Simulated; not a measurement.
# Ce3As3, r2SCAN: a self-consistent calculation at fixed positions

Program: an electronic-structure code (development build), plane waves with its own PAW datasets. The cell is a slab in vacuum. It was generated, and needn't be a real material.

## Input

Lengths are in Å, energies in eV and positions fractional. Keys for the starting density, mixing and convergence are left out.

```yaml
crystal:
  lattice:
    - [4.376643, 0.0, 0.0]
    - [2.253292, 3.709792, 0.0]
    - [0.0, 0.0, 26.23961458]
  atoms:
    - { symbol: Ce, position: [0.106722, 0.057754, 0.32393769], spin: 1.0 }
    - { symbol: Ce, position: [0.4026, 0.422751, 0.46555666], spin: 1.0 }
    - { symbol: Ce, position: [0.751727, 0.698562, 0.5957627], spin: 1.0 }
    - { symbol: As, position: [0.830412, 0.745493, 0.39274594] }
    - { symbol: As, position: [0.045226, 0.043039, 0.52264986] }
    - { symbol: As, position: [0.490826, 0.314598, 0.67606232] }
kpoints:
  mp_grid: { grid: [5, 5, 1], shift: [0.0, 0.5, 0.0] }
magnetization:
  spin_polarized: true
scf:
  occupations: { method: gaussian, width: 0.2221 }
hamiltonian:
  pseudopotentials: { kind: paw }
  xc: r2scan
efield:
  axis: 3
  dipole_correction: true
basis:
  ecutwfc: 500
```

## Result

- Free energy: -34367.8569 eV per cell, -5727.9761 eV per atom (its zero depends on the PAW datasets)
- Energy extrapolated to zero smearing: -34367.7901 eV per cell
- Valence electrons: 81
- k-points at the start of the run: 13
- Spin: collinear
- Total spin moment of the cell: about 5.3 μB

Electrons near each atom are the smooth valence density's integral over a sphere (radii in Å: Ce 1.40, As 1.40). The spheres may overlap, only waves up to 11 Å⁻¹ are summed, and the values aren't ionic charges. The spin moments are the program's own, from other spheres that don't overlap.

| Atom | Electrons | Spin moment, μB |
|---|---|---|
| Ce 1 | 9.25 | 1.31 |
| Ce 2 | 9.33 | 0.91 |
| Ce 3 | 9.20 | 1.06 |
| As 4 | 14.18 | -0.03 |
| As 5 | 14.30 | -0.01 |
| As 6 | 13.70 | 0.68 |

Long-wave Fourier components of the smooth valence density, as its integral over the cell times exp(-iG·r), in electrons:

| h k l | d, Å | Re | Im |
|---|---|---|---|
| 0 0 1 | 26.240 | -59.7 | -0.24 |
| 0 0 2 | 13.120 | 16.1 | 1.76 |
| 0 0 3 | 8.746 | 11.6 | -3.88 |
| 0 0 4 | 6.560 | -8.32 | 3.41 |
| 0 0 5 | 5.248 | -8.35 | 2.19 |
| 0 0 6 | 4.373 | 14.3 | -10.4 |
| 1 1 0 | 3.799 | 3.67 | 8.45 |
| 1 1 1 | 3.759 | -10.7 | 0.06 |
| 1 1 -1 | 3.759 | 4.96 | -9.00 |
| 0 0 7 | 3.748 | -5.84 | 14.5 |
| 1 0 0 | 3.741 | 5.04 | 4.99 |
| 0 1 0 | 3.710 | 4.56 | -1.28 |
| 1 0 1 | 3.703 | -7.75 | -19.4 |
| 1 0 -1 | 3.703 | -7.22 | 10.9 |

This state isn't known to be the ground state. An open f shell has many self-consistent states, and a run often ends in a higher one.
